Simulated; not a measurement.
# O12Ba4Y2Ru2, r2SCAN +U: a self-consistent calculation at fixed positions

Program: an electronic-structure code (development build), plane waves with its own PAW datasets. The cell is strained, with displaced atoms. It was generated, and needn't be a real material.

## Input

Lengths are in Å, energies in eV and positions fractional. Keys for the starting density, mixing and convergence are left out.

```yaml
crystal:
  lattice:
    - [-8.392735, 4.03589, 4.304776]
    - [4.12902, 0.063461, 4.10662]
    - [4.287038, 4.311786, -0.094556]
  atoms:
    - { symbol: O, position: [0.378018, 0.634516, 0.64992] }
    - { symbol: O, position: [0.863693, 0.146855, 0.129279] }
    - { symbol: O, position: [0.116904, 0.859165, 0.400022] }
    - { symbol: O, position: [0.637699, 0.398227, 0.884328] }
    - { symbol: O, position: [0.136731, 0.859647, 0.874773] }
    - { symbol: O, position: [0.635589, 0.338145, 0.386289] }
    - { symbol: O, position: [0.385601, 0.63169, 0.121087] }
    - { symbol: O, position: [0.858234, 0.142091, 0.602884] }
    - { symbol: O, position: [0.127083, 0.400143, 0.875613] }
    - { symbol: O, position: [0.625983, 0.897659, 0.366195] }
    - { symbol: O, position: [0.353546, 0.077278, 0.643113] }
    - { symbol: O, position: [0.84787, 0.590671, 0.12571] }
    - { symbol: Ba, position: [0.126611, 0.374098, 0.367548] }
    - { symbol: Ba, position: [0.616109, 0.865947, 0.871802] }
    - { symbol: Ba, position: [0.380292, 0.134703, 0.100224] }
    - { symbol: Ba, position: [0.870639, 0.626505, 0.647474] }
    - { symbol: "Y", position: [0.008065, 0.964208, 0.054702] }
    - { symbol: "Y", position: [0.495923, 0.481319, 0.513501] }
    - { symbol: Ru, position: [0.264574, 0.759486, 0.746271] }
    - { symbol: Ru, position: [0.766831, 0.260327, 0.254689] }
kpoints:
  mp_grid: { grid: [2, 4, 4], shift: [0.5, 0.0, 0.5] }
magnetization:
  spin_polarized: false
scf:
  occupations: { method: fermi_dirac }
  lower_state_search: "off"
hamiltonian:
  pseudopotentials: { kind: paw }
  xc: r2scan
  hubbard:
    projectors: all-electron-ortho-atomic
    sites: [{ species: Ru, l: d, u_eff: 2.37 }]
basis:
  ecutwfc: 500
```

## Result

- Free energy: -50195.3039 eV per cell, -2509.7652 eV per atom (its zero depends on the PAW datasets)
- Energy extrapolated to zero smearing: -50195.1119 eV per cell
- Valence electrons: 166
- k-points at the start of the run: 16
- Spin: not polarised

Electrons near each atom are the smooth valence density's integral over a sphere (radii in Å: O 0.95, Ba 1.40, Y 1.40, Ru 1.40). The spheres may overlap, only waves up to 11 Å⁻¹ are summed, and the values aren't ionic charges.

| Atom | Electrons |
|---|---|
| O 1 | 5.77 |
| O 2 | 5.76 |
| O 3 | 5.77 |
| O 4 | 5.70 |
| O 5 | 5.68 |
| O 6 | 5.67 |
| O 7 | 5.69 |
| O 8 | 5.68 |
| O 9 | 5.64 |
| O 10 | 5.65 |
| O 11 | 5.88 |
| O 12 | 5.85 |
| Ba 13 | 7.35 |
| Ba 14 | 7.37 |
| Ba 15 | 7.36 |
| Ba 16 | 7.36 |
| Y 17 | 9.30 |
| Y 18 | 9.17 |
| Ru 19 | 16.09 |
| Ru 20 | 16.32 |

Eigenvalues of the Hubbard occupation matrices (for one spin):

- Ru 19 4d: 0.41 0.44 0.45 0.84 0.96
- Ru 20 4d: 0.46 0.46 0.58 0.70 0.84

Long-wave Fourier components of the smooth valence density, as its integral over the cell times exp(-iG·r), in electrons:

| h k l | d, Å | Re | Im |
|---|---|---|---|
| 1 0 0 | 9.654 | -1.42 | 0.85 |
| 0 0 1 | 5.173 | 0.68 | 0.16 |
| 1 -1 -1 | 5.066 | -0.68 | -0.32 |
| 0 1 0 | 4.993 | -1.50 | 1.51 |
| 1 0 -1 | 4.991 | -16.1 | 5.02 |
| 0 1 1 | 4.843 | -19.3 | 0.97 |
| 2 0 0 | 4.827 | -14.8 | 3.61 |
| 1 -1 0 | 4.747 | -16.9 | -1.72 |
| 1 0 1 | 4.224 | 36.4 | -6.67 |
| 2 -1 -1 | 4.198 | 37.6 | 1.04 |
| 1 1 0 | 4.178 | 37.7 | -5.01 |
| 2 0 -1 | 3.941 | 1.44 | 3.76 |
| 1 1 1 | 3.841 | -0.62 | -4.01 |
| 2 -1 0 | 3.777 | -1.24 | -4.42 |

This state isn't known to be the ground state.
